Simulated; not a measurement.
# NaRhRb2F6, PBE: a self-consistent calculation at fixed positions

Program: an electronic-structure code (development build), plane waves with its own PAW datasets. The cell is a slab in vacuum. It was generated, and needn't be a real material.

## Input

Lengths are in Å, energies in eV and positions fractional. Keys for the starting density, mixing and convergence are left out.

```yaml
crystal:
  lattice:
    - [5.908918, 0.0, 0.0]
    - [-0.125002, 6.111153, 0.0]
    - [0.0, 0.0, 15.722827]
  atoms:
    - { symbol: Na, position: [0.882825, 0.133499, 0.209747] }
    - { symbol: Rh, position: [0.367424, 0.638847, 0.199962] }
    - { symbol: Rb, position: [0.37811, 0.12917, 0.075324] }
    - { symbol: Rb, position: [0.871405, 0.619941, 0.067818] }
    - { symbol: F, position: [0.868079, 0.123699, 0.057994] }
    - { symbol: F, position: [0.606659, 0.391406, 0.200168] }
    - { symbol: F, position: [0.372494, 0.625469, 0.083804] }
    - { symbol: F, position: [0.150583, 0.853942, 0.202804] }
    - { symbol: F, position: [0.589932, 0.849368, 0.202074] }
    - { symbol: F, position: [0.133468, 0.406409, 0.203612] }
kpoints:
  mp_grid: { grid: [3, 3, 1], shift: [0.5, 0.5, 0.0] }
magnetization:
  spin_polarized: false
scf:
  occupations: { method: fermi_dirac }
  lower_state_search: "off"
hamiltonian:
  pseudopotentials: { kind: paw }
  xc: pbe
basis:
  ecutwfc: 420
```

## Result

- Free energy: -19278.4654 eV per cell, -1927.8465 eV per atom (its zero depends on the PAW datasets)
- Energy extrapolated to zero smearing: -19278.4526 eV per cell
- Valence electrons: 86
- k-points at the start of the run: 5
- Spin: not polarised

Electrons near each atom are the smooth valence density's integral over a sphere (radii in Å: Na 1.40, Rh 1.40, Rb 1.40, F 0.96). The spheres may overlap, only waves up to 11 Å⁻¹ are summed, and the values aren't ionic charges.

| Atom | Electrons |
|---|---|
| Na 1 | 8.30 |
| Rh 2 | 17.10 |
| Rb 3 | 7.46 |
| Rb 4 | 7.45 |
| F 5 | 6.65 |
| F 6 | 6.68 |
| F 7 | 6.74 |
| F 8 | 6.75 |
| F 9 | 6.78 |
| F 10 | 6.72 |

Long-wave Fourier components of the smooth valence density, as its integral over the cell times exp(-iG·r), in electrons:

| h k l | d, Å | Re | Im |
|---|---|---|---|
| 0 0 1 | 15.723 | 43.7 | -64.6 |
| 0 0 2 | 7.861 | -24.4 | -51.6 |
| 0 1 0 | 6.111 | -7.01 | 7.60 |
| 1 0 0 | 5.908 | -6.58 | -7.53 |
| 0 1 1 | 5.696 | 5.54 | 9.07 |
| 0 1 -1 | 5.696 | -9.94 | -4.84 |
| 1 0 1 | 5.530 | -10.3 | 5.10 |
| 1 0 -1 | 5.530 | 6.10 | -8.53 |
| 0 0 3 | 5.241 | -31.6 | 4.77 |
| 0 1 2 | 4.825 | 11.0 | -1.74 |
| 0 1 -2 | 4.825 | 0.44 | -11.8 |
| 1 0 2 | 4.723 | 0.08 | 13.2 |
| 1 0 -2 | 4.723 | 11.2 | 2.16 |
| 1 -1 0 | 4.292 | -3.86 | 21.6 |

This state isn't known to be the ground state.
